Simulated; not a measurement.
# BaSnAg2S4, BLYP: a self-consistent calculation at fixed positions

Program: an electronic-structure code (development build), plane waves with its own PAW datasets. The cell matches entry 1509717 of the Crystallography Open Database, at 1.036 times its volume per atom.

## Input

Lengths are in Å, energies in eV and positions fractional. Keys for the starting density, mixing and convergence are left out.

```yaml
crystal:
  lattice:
    - [-3.605823, 4.106702, 3.467702]
    - [3.605823, -4.106702, 3.467702]
    - [3.605823, 4.106702, -3.467702]
  atoms:
    - { symbol: Ba, position: [0.0, 0.0, 0.0] }
    - { symbol: Sn, position: [0.5, 0.0, 0.5] }
    - { symbol: Ag, position: [0.2041, 0.5, 0.7041] }
    - { symbol: Ag, position: [0.7959, 0.5, 0.2959] }
    - { symbol: S, position: [0.5335, 0.3959, 0.5262] }
    - { symbol: S, position: [0.8697, 0.0073, 0.4738] }
    - { symbol: S, position: [0.4665, 0.9927, 0.8624] }
    - { symbol: S, position: [0.1303, 0.6041, 0.1376] }
kpoints:
  mp_grid: { grid: [4, 4, 4], shift: [0.5, 0.5, 0.5] }
magnetization:
  spin_polarized: false
scf:
  occupations: { method: fermi_dirac, width: 0.0932 }
  lower_state_search: "off"
hamiltonian:
  pseudopotentials: { kind: paw }
  xc: blyp
basis:
  ecutwfc: 420
```

## Result

- Free energy: -30853.3390 eV per cell, -3856.6674 eV per atom (its zero depends on the PAW datasets)
- Energy extrapolated to zero smearing: -30853.3384 eV per cell
- Valence electrons: 86
- k-points at the start of the run: 17
- Spin: not polarised

Electrons near each atom are the smooth valence density's integral over a sphere (radii in Å: Ba 1.40, Sn 1.40, Ag 1.40, S 1.32). The spheres may overlap, only waves up to 11 Å⁻¹ are summed, and the values aren't ionic charges.

| Atom | Electrons |
|---|---|
| Ba 1 | 7.31 |
| Sn 2 | 12.40 |
| Ag 3 | 18.00 |
| Ag 4 | 18.00 |
| S 5 | 5.36 |
| S 6 | 5.36 |
| S 7 | 5.36 |
| S 8 | 5.36 |

Long-wave Fourier components of the smooth valence density, as its integral over the cell times exp(-iG·r), in electrons:

| h k l | d, Å | Re | Im |
|---|---|---|---|
| 0 0 1 | 5.419 | -17.2 | 0.00 |
| 1 -1 0 | 5.419 | -17.2 | 0.00 |
| 1 0 0 | 5.299 | 2.00 | 0.00 |
| 0 1 -1 | 5.299 | 2.00 | 0.00 |
| 1 0 -1 | 4.999 | -13.1 | 0.00 |
| 0 1 0 | 4.999 | -13.1 | 0.00 |
| 1 -1 1 | 4.107 | -18.0 | 0.00 |
| 1 -1 -1 | 3.606 | 31.6 | 0.00 |
| 1 1 -1 | 3.468 | 30.2 | 0.00 |
| 2 -1 0 | 3.173 | 33.6 | 9.01 |
| 0 1 -2 | 3.173 | 33.6 | -9.01 |
| 1 0 1 | 3.173 | 33.6 | -9.01 |
| 1 -2 1 | 3.173 | 33.6 | -9.01 |
| 2 -1 -1 | 2.981 | 3.70 | -5.75 |

This state isn't known to be the ground state.
